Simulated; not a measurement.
# OsO2K2Cl4, PBE: a self-consistent calculation at fixed positions

Program: an electronic-structure code (development build), plane waves with its own PAW datasets. The cell matches entry 1010629 of the Crystallography Open Database, at 1.002 times its volume per atom.

## Input

Lengths are in Å, energies in eV and positions fractional. Keys for the starting density, mixing and convergence are left out.

```yaml
crystal:
  lattice:
    - [-3.496985, 3.496985, 4.377484]
    - [3.496985, -3.496985, 4.377484]
    - [3.496985, 3.496985, -4.377484]
  atoms:
    - { symbol: Os, position: [0.0, 0.0, 0.0] }
    - { symbol: O, position: [0.212, 0.212, 0.0] }
    - { symbol: O, position: [0.788, 0.788, 0.0] }
    - { symbol: K, position: [0.75, 0.25, 0.5] }
    - { symbol: K, position: [0.25, 0.75, 0.5] }
    - { symbol: Cl, position: [0.23, 0.23, 0.46] }
    - { symbol: Cl, position: [0.23, 0.77, 0.0] }
    - { symbol: Cl, position: [0.77, 0.77, 0.54] }
    - { symbol: Cl, position: [0.77, 0.23, 0.0] }
kpoints:
  mp_grid: { grid: [4, 4, 4], shift: [0.5, 0.5, 0.5] }
magnetization:
  spin_polarized: false
scf:
  occupations: { method: fermi_dirac }
  lower_state_search: "off"
hamiltonian:
  pseudopotentials: { kind: paw }
  xc: pbe
basis:
  ecutwfc: 420
```

## Result

- Free energy: -19918.8566 eV per cell, -2213.2063 eV per atom (its zero depends on the PAW datasets)
- Energy extrapolated to zero smearing: -19918.8493 eV per cell
- Valence electrons: 74
- k-points at the start of the run: 11
- Spin: not polarised

Electrons near each atom are the smooth valence density's integral over a sphere (radii in Å: Os 1.40, O 0.95, K 1.40, Cl 1.28). The spheres may overlap, only waves up to 11 Å⁻¹ are summed, and the values aren't ionic charges.

| Atom | Electrons |
|---|---|
| Os 1 | 15.57 |
| O 2 | 5.54 |
| O 3 | 5.54 |
| K 4 | 7.80 |
| K 5 | 7.80 |
| Cl 6 | 6.33 |
| Cl 7 | 6.33 |
| Cl 8 | 6.33 |
| Cl 9 | 6.33 |

Long-wave Fourier components of the smooth valence density, as its integral over the cell times exp(-iG·r), in electrons:

| h k l | d, Å | Re | Im |
|---|---|---|---|
| 0 1 0 | 5.464 | 18.5 | 0.00 |
| 0 1 -1 | 5.464 | 18.5 | 0.00 |
| 1 0 0 | 5.464 | 18.5 | 0.00 |
| 1 0 -1 | 5.464 | 18.5 | 0.00 |
| 0 0 1 | 4.946 | 9.84 | 0.00 |
| 1 -1 0 | 4.946 | 9.84 | 0.00 |
| 1 1 -1 | 4.378 | 9.84 | 0.00 |
| 1 -1 1 | 3.497 | 14.7 | 0.00 |
| 1 -1 -1 | 3.497 | 14.7 | 0.00 |
| 0 2 -1 | 3.278 | 12.4 | 0.00 |
| 1 1 0 | 3.278 | 12.4 | 0.00 |
| 1 1 -2 | 3.278 | 12.4 | 0.00 |
| 2 0 -1 | 3.278 | 12.4 | 0.00 |
| 0 1 1 | 2.946 | 9.00 | 0.00 |

This state isn't known to be the ground state.
